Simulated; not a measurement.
# Ba2Fe2Sb2F2, r2SCAN with spin-orbit coupling: a self-consistent calculation at fixed positions

Program: an electronic-structure code (development build), plane waves with its own PAW datasets. The cell is a known structure type with other elements put in, at an estimated volume. It was generated, and needn't be a real material.

## Input

Lengths are in Å, energies in eV and positions fractional. Keys for the starting density, mixing and convergence are left out.

```yaml
crystal:
  lattice:
    - [4.372318, 0.0, 0.0]
    - [0.0, 4.372318, 0.0]
    - [0.0, 0.0, 9.29996]
  atoms:
    - { symbol: Ba, position: [0.25, 0.25, 0.35865] }
    - { symbol: Ba, position: [0.75, 0.75, 0.64135] }
    - { symbol: Fe, position: [0.25, 0.75, 0.0], spin: 4, spin_axis: [0.0, 0.0, 1.0] }
    - { symbol: Fe, position: [0.75, 0.25, 0.0], spin: -4, spin_axis: [0.0, 0.0, 1.0] }
    - { symbol: Sb, position: [0.25, 0.25, 0.81486] }
    - { symbol: Sb, position: [0.75, 0.75, 0.18514] }
    - { symbol: F, position: [0.25, 0.75, 0.5] }
    - { symbol: F, position: [0.75, 0.25, 0.5] }
kpoints:
  mp_grid: { grid: [4, 4, 2], shift: [0.5, 0.5, 0.5] }
magnetization:
  noncollinear: true
  spin_orbit: true
scf:
  occupations: { method: cold, width: 0.1794 }
hamiltonian:
  pseudopotentials: { kind: paw_fr }
  xc: r2scan
basis:
  ecutwfc: 500
```

## Result

- Free energy: -35475.3911 eV per cell, -4434.4239 eV per atom (its zero depends on the PAW datasets)
- Energy extrapolated to zero smearing: -35475.3820 eV per cell
- Valence electrons: 96
- k-points at the start of the run: 6
- Spin: spinor wavefunctions
- Total spin moment of the cell: about (0.0, 0.0, 0.0) μB

Electrons near each atom are the smooth valence density's integral over a sphere (radii in Å: Ba 1.40, Fe 1.40, Sb 1.40, F 0.96). The spheres may overlap, only waves up to 11 Å⁻¹ are summed, and the values aren't ionic charges. The spin moments are the program's own, under a smooth weight round each atom that overlaps its neighbours', so an atom can show some of a neighbour's spin and they needn't add up to the total.

| Atom | Electrons | Spin moment (x, y, z), μB |
|---|---|---|
| Ba 1 | 7.41 | 0.00, 0.00, 0.00 |
| Ba 2 | 7.41 | 0.00, 0.00, 0.00 |
| Fe 3 | 15.13 | 0.00, 0.00, 3.03 |
| Fe 4 | 15.13 | 0.00, 0.00, -3.03 |
| Sb 5 | 13.25 | 0.00, 0.00, 0.00 |
| Sb 6 | 13.25 | 0.00, 0.00, 0.00 |
| F 7 | 6.77 | 0.00, 0.00, 0.00 |
| F 8 | 6.77 | 0.00, 0.00, 0.00 |

Long-wave Fourier components of the smooth valence density, as its integral over the cell times exp(-iG·r), in electrons:

| h k l | d, Å | Re | Im |
|---|---|---|---|
| 0 0 1 | 9.300 | 17.2 | 0.00 |
| 0 0 2 | 4.650 | 21.3 | 0.00 |
| 0 1 1 | 3.957 | 12.0 | 0.00 |
| 0 1 -1 | 3.957 | -12.0 | 0.00 |
| 1 0 1 | 3.957 | 12.0 | 0.00 |
| 1 0 -1 | 3.957 | -12.0 | 0.00 |
| 0 1 2 | 3.185 | 21.0 | 0.00 |
| 0 1 -2 | 3.185 | -21.0 | 0.00 |
| 1 0 2 | 3.185 | 21.0 | 0.00 |
| 1 0 -2 | 3.185 | -21.0 | 0.00 |
| 0 0 3 | 3.100 | 1.06 | 0.00 |
| 1 1 0 | 3.092 | 8.81 | 0.00 |
| 1 -1 0 | 3.092 | -8.81 | 0.00 |
| 1 1 1 | 2.934 | 8.73 | 0.00 |

A later search on this cell and these settings reached a state 5.1 meV per atom lower, so the state above isn't the ground state.
